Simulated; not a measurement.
# Yb2Cd2, a composed functional: a self-consistent calculation at fixed positions

Program: an electronic-structure code (development build), plane waves with its own PAW datasets. The cell is a known structure type with other elements put in, at an estimated volume. It was generated, and needn't be a real material.

## Input

Lengths are in Å, energies in eV and positions fractional. Keys for the starting density, mixing and convergence are left out.

```yaml
crystal:
  lattice:
    - [3.143401, 0.0, 0.0]
    - [0.0, 3.143401, 0.0]
    - [0.0, 0.0, 9.692152]
  atoms:
    - { symbol: Yb, position: [0.0, 0.5, 0.608] }
    - { symbol: Yb, position: [0.5, 0.0, 0.392] }
    - { symbol: Cd, position: [0.0, 0.5, 0.13] }
    - { symbol: Cd, position: [0.5, 0.0, 0.87] }
kpoints:
  mp_grid: { grid: [6, 6, 2], shift: [0.5, 0.5, 0.0] }
magnetization:
  spin_polarized: false
scf:
  occupations: { method: fermi_dirac }
  lower_state_search: standard
hamiltonian:
  pseudopotentials: { kind: paw }
  xc: { exchange: r2scan, correlation: pbe }
basis:
  ecutwfc: 500
```

## Result

- Free energy: -44141.9611 eV per cell, -11035.4903 eV per atom (its zero depends on the PAW datasets)
- Energy extrapolated to zero smearing: -44141.8811 eV per cell
- Valence electrons: 88
- k-points at the start of the run: 12
- Spin: not polarised

Electrons near each atom are the smooth valence density's integral over a sphere (radii in Å: Yb 1.40, Cd 1.40). The spheres may overlap, only waves up to 11 Å⁻¹ are summed, and the values aren't ionic charges.

| Atom | Electrons |
|---|---|
| Yb 1 | 22.27 |
| Yb 2 | 22.27 |
| Cd 3 | 18.69 |
| Cd 4 | 18.69 |

Long-wave Fourier components of the smooth valence density, as the integral over the cell of the density times exp(-iG·r), in electrons:

| h k l | d, Å | Re | Im |
|---|---|---|---|
| 0 0 1 | 9.692 | -9.52 | 0.00 |
| 0 0 2 | 4.846 | 6.51 | 0.00 |
| 0 0 3 | 3.231 | -6.50 | 0.00 |
| 0 1 1 | 2.990 | 0.00 | -0.87 |
| 0 1 -1 | 2.990 | 0.00 | 0.87 |
| 1 0 1 | 2.990 | 0.00 | 0.87 |
| 1 0 -1 | 2.990 | 0.00 | -0.87 |
| 0 1 2 | 2.637 | 0.00 | 53.8 |
| 0 1 -2 | 2.637 | 0.00 | -53.8 |
| 1 0 2 | 2.637 | 0.00 | -53.8 |
| 1 0 -2 | 2.637 | 0.00 | 53.8 |
| 0 0 4 | 2.423 | -48.4 | 0.00 |
| 0 1 3 | 2.253 | 0.00 | -10.4 |
| 0 1 -3 | 2.253 | 0.00 | 10.4 |

This state isn't known to be the ground state.
